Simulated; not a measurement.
# Sn2H8, PBEsol: a self-consistent calculation at fixed positions

Program: an electronic-structure code (development build), plane waves with its own PAW datasets. The cell is a slab in vacuum. It was generated, and needn't be a real material.

## Input

Lengths are in Å, energies in eV and positions fractional. Keys for the starting density, mixing and convergence are left out.

```yaml
crystal:
  lattice:
    - [5.078941, 0.0, 0.0]
    - [-1.092623, 7.847213, 0.0]
    - [0.0, 0.0, 12.603171]
  atoms:
    - { symbol: Sn, position: [0.704302, 0.76902, 0.018827] }
    - { symbol: Sn, position: [0.146774, 0.28056, 0.072811] }
    - { symbol: H, position: [0.397345, 0.826264, 0.038191] }
    - { symbol: H, position: [0.839122, 0.753185, 0.160483] }
    - { symbol: H, position: [0.460934, 0.211671, 0.059699] }
    - { symbol: H, position: [0.608739, 0.416129, 0.268561] }
    - { symbol: H, position: [0.289228, 0.696722, 0.289141] }
    - { symbol: H, position: [0.510585, 0.04179, 0.271722] }
    - { symbol: H, position: [0.196356, 0.492965, 0.12004] }
    - { symbol: H, position: [0.965845, 0.13217, 0.150821] }
kpoints:
  mp_grid: { grid: [4, 3, 1], shift: [0.5, 0.0, 0.0] }
magnetization:
  spin_polarized: false
scf:
  occupations: { method: fermi_dirac }
  lower_state_search: "off"
hamiltonian:
  pseudopotentials: { kind: paw }
  xc: pbesol
basis:
  ecutwfc: 420
```

## Result

- Free energy: -12011.4406 eV per cell, -1201.1441 eV per atom (its zero depends on the PAW datasets)
- Energy extrapolated to zero smearing: -12011.3459 eV per cell
- Valence electrons: 36
- k-points at the start of the run: 6
- Spin: not polarised

Electrons near each atom are the smooth valence density's integral over a sphere (radii in Å: Sn 1.40, H 0.66). The spheres may overlap, only waves up to 11 Å⁻¹ are summed, and the values aren't ionic charges.

| Atom | Electrons |
|---|---|
| Sn 1 | 12.19 |
| Sn 2 | 12.37 |
| H 3 | 0.66 |
| H 4 | 0.56 |
| H 5 | 0.61 |
| H 6 | 0.41 |
| H 7 | 0.40 |
| H 8 | 0.40 |
| H 9 | 0.59 |
| H 10 | 0.63 |

Long-wave Fourier components of the smooth valence density, as its integral over the cell times exp(-iG·r), in electrons:

| h k l | d, Å | Re | Im |
|---|---|---|---|
| 0 0 1 | 12.603 | 28.4 | -13.4 |
| 0 1 0 | 7.847 | -0.70 | 0.58 |
| 0 1 1 | 6.662 | -3.89 | 2.23 |
| 0 1 -1 | 6.662 | 3.35 | 0.33 |
| 0 0 2 | 6.302 | 17.2 | -15.0 |
| 1 0 0 | 5.030 | 1.93 | 0.91 |
| 0 1 2 | 4.913 | -5.91 | 5.08 |
| 0 1 -2 | 4.913 | 6.72 | 2.62 |
| 1 0 1 | 4.672 | -0.22 | 0.21 |
| 1 0 -1 | 4.672 | 5.34 | 3.45 |
| 1 -1 0 | 4.528 | 15.7 | 12.0 |
| 1 -1 1 | 4.261 | 19.3 | 7.42 |
| 1 -1 -1 | 4.261 | 11.4 | 14.7 |
| 0 0 3 | 4.201 | 11.4 | -13.7 |

This state isn't known to be the ground state.
